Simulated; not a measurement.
# Y4Sn2S10, PBE: a self-consistent calculation at fixed positions

Program: an electronic-structure code (development build), plane waves with its own PAW datasets. The cell is a known structure type with other elements put in, at an estimated volume. It was generated, and needn't be a real material.

## Input

Lengths are in Å, energies in eV and positions fractional. Keys for the starting density, mixing and convergence are left out.

```yaml
crystal:
  lattice:
    - [7.62137, 0.0, 0.0]
    - [0.0, 11.106639, 0.0]
    - [0.0, 0.0, 3.758441]
  atoms:
    - { symbol: "Y", position: [0.46598, 0.17285, 0.5] }
    - { symbol: "Y", position: [0.53402, 0.82715, 0.5] }
    - { symbol: "Y", position: [0.96598, 0.32715, 0.5] }
    - { symbol: "Y", position: [0.03402, 0.67285, 0.5] }
    - { symbol: Sn, position: [0.0, 0.0, 0.0] }
    - { symbol: Sn, position: [0.5, 0.5, 0.0] }
    - { symbol: S, position: [0.82826, 0.09314, 0.5] }
    - { symbol: S, position: [0.17174, 0.90686, 0.5] }
    - { symbol: S, position: [0.32826, 0.40686, 0.5] }
    - { symbol: S, position: [0.67174, 0.59314, 0.5] }
    - { symbol: S, position: [0.17306, 0.1951, 0.0] }
    - { symbol: S, position: [0.82694, 0.8049, 0.0] }
    - { symbol: S, position: [0.67306, 0.3049, 0.0] }
    - { symbol: S, position: [0.32694, 0.6951, 0.0] }
    - { symbol: S, position: [0.5, 0.0, 0.0] }
    - { symbol: S, position: [0.0, 0.5, 0.0] }
kpoints:
  mp_grid: { grid: [3, 2, 5], shift: [0.0, 0.5, 0.5] }
magnetization:
  spin_polarized: false
scf:
  occupations: { method: fermi_dirac, width: 0.1482 }
  lower_state_search: "off"
hamiltonian:
  pseudopotentials: { kind: paw }
  xc: pbe
basis:
  ecutwfc: 420
```

## Result

- Free energy: -36486.3440 eV per cell, -2280.3965 eV per atom (its zero depends on the PAW datasets)
- Energy extrapolated to zero smearing: -36486.3224 eV per cell
- Valence electrons: 132
- k-points at the start of the run: 6
- Spin: not polarised

Electrons near each atom are the smooth valence density's integral over a sphere (radii in Å: Y 1.40, Sn 1.40, S 1.32). The spheres may overlap, only waves up to 11 Å⁻¹ are summed, and the values aren't ionic charges.

| Atom | Electrons |
|---|---|
| Y 1 | 8.84 |
| Y 2 | 8.84 |
| Y 3 | 8.84 |
| Y 4 | 8.84 |
| Sn 5 | 12.35 |
| Sn 6 | 12.35 |
| S 7 | 5.44 |
| S 8 | 5.44 |
| S 9 | 5.44 |
| S 10 | 5.44 |
| S 11 | 5.41 |
| S 12 | 5.41 |
| S 13 | 5.41 |
| S 14 | 5.41 |
| S 15 | 5.49 |
| S 16 | 5.49 |

Long-wave Fourier components of the smooth valence density, as its integral over the cell times exp(-iG·r), in electrons:

| h k l | d, Å | Re | Im |
|---|---|---|---|
| 1 1 0 | 6.284 | 8.69 | 0.00 |
| 1 -1 0 | 6.284 | 8.69 | 0.00 |
| 0 2 0 | 5.553 | 6.35 | 0.00 |
| 1 2 0 | 4.488 | -1.00 | 0.00 |
| 1 -2 0 | 4.488 | 1.00 | 0.00 |
| 2 0 0 | 3.811 | 34.3 | 0.00 |
| 0 0 1 | 3.758 | 0.34 | 0.00 |
| 2 1 0 | 3.604 | 4.78 | 0.00 |
| 2 -1 0 | 3.604 | -4.78 | 0.00 |
| 1 3 0 | 3.330 | 27.6 | 0.00 |
| 1 -3 0 | 3.330 | 27.6 | 0.00 |
| 1 1 1 | 3.226 | 18.4 | 0.00 |
| 1 1 -1 | 3.226 | 18.4 | 0.00 |
| 1 -1 1 | 3.226 | 18.4 | 0.00 |

This state isn't known to be the ground state.
